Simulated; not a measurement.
# C4O8H4, PBE: a self-consistent calculation at fixed positions

Program: an electronic-structure code (development build), plane waves with its own PAW datasets. The cell is strained, with displaced atoms. It was generated, and needn't be a real material.

## Input

Lengths are in Å, energies in eV and positions fractional. Keys for the starting density, mixing and convergence are left out.

```yaml
crystal:
  lattice:
    - [5.384436, -0.042835, -0.031498]
    - [-0.04922, 6.513216, 0.064572]
    - [-2.439467, 0.071903, 4.936695]
  atoms:
    - { symbol: C, position: [0.134773, 0.969263, 0.982649] }
    - { symbol: C, position: [0.855473, 0.485922, 0.504549] }
    - { symbol: C, position: [0.862375, 0.024317, 0.010735] }
    - { symbol: C, position: [0.152783, 0.513426, 0.493668] }
    - { symbol: O, position: [0.169601, 0.104334, 0.808556] }
    - { symbol: O, position: [0.832465, 0.59673, 0.666363] }
    - { symbol: O, position: [0.838182, 0.894277, 0.175811] }
    - { symbol: O, position: [0.169305, 0.400612, 0.318762] }
    - { symbol: O, position: [0.314468, 0.881634, 0.213808] }
    - { symbol: O, position: [0.692859, 0.3819, 0.317904] }
    - { symbol: O, position: [0.69558, 0.114252, 0.822583] }
    - { symbol: O, position: [0.318365, 0.632086, 0.697163] }
    - { symbol: H, position: [0.426325, 0.129304, 0.809819] }
    - { symbol: H, position: [0.560291, 0.620851, 0.689773] }
    - { symbol: H, position: [0.571221, 0.878528, 0.194962] }
    - { symbol: H, position: [0.441483, 0.380121, 0.323434] }
kpoints:
  mp_grid: { grid: [4, 3, 4], shift: [0.5, 0.5, 0.5] }
magnetization:
  spin_polarized: false
scf:
  occupations: { method: fermi_dirac }
  lower_state_search: "off"
hamiltonian:
  pseudopotentials: { kind: paw }
  xc: pbe
basis:
  ecutwfc: 420
```

## Result

- Free energy: -5598.4992 eV per cell, -349.9062 eV per atom (its zero depends on the PAW datasets)
- Energy extrapolated to zero smearing: -5598.4992 eV per cell
- Valence electrons: 68
- k-points at the start of the run: 24
- Spin: not polarised

Electrons near each atom are the smooth valence density's integral over a sphere (radii in Å: C 1.06, O 0.95, H 0.66). The spheres may overlap, only waves up to 11 Å⁻¹ are summed, and the values aren't ionic charges.

| Atom | Electrons |
|---|---|
| C 1 | 4.89 |
| C 2 | 5.87 |
| C 3 | 5.87 |
| C 4 | 5.19 |
| O 5 | 5.77 |
| O 6 | 6.00 |
| O 7 | 5.90 |
| O 8 | 5.90 |
| O 9 | 5.79 |
| O 10 | 6.00 |
| O 11 | 6.08 |
| O 12 | 5.81 |
| H 13 | 0.53 |
| H 14 | 0.54 |
| H 15 | 0.50 |
| H 16 | 0.53 |

Long-wave Fourier components of the smooth valence density, as its integral over the cell times exp(-iG·r), in electrons:

| h k l | d, Å | Re | Im |
|---|---|---|---|
| 0 1 0 | 6.512 | 0.04 | 0.55 |
| 0 0 1 | 4.922 | -1.12 | -0.15 |
| 1 0 0 | 4.813 | 7.74 | 0.14 |
| 1 0 -1 | 4.632 | 0.07 | 0.78 |
| 0 1 1 | 3.966 | 23.4 | 0.07 |
| 0 1 -1 | 3.888 | 22.9 | -0.64 |
| 1 -1 0 | 3.879 | -2.56 | 0.11 |
| 1 1 0 | 3.862 | 3.16 | -0.57 |
| 1 -1 -1 | 3.817 | 6.66 | 1.01 |
| 1 1 -1 | 3.732 | 5.77 | 1.57 |
| 0 2 0 | 3.256 | 15.2 | 0.27 |
| 1 0 1 | 2.860 | 0.45 | 0.56 |
| 1 0 -2 | 2.746 | 3.04 | 3.54 |
| 0 2 1 | 2.741 | 31.0 | -0.83 |

This state isn't known to be the ground state.
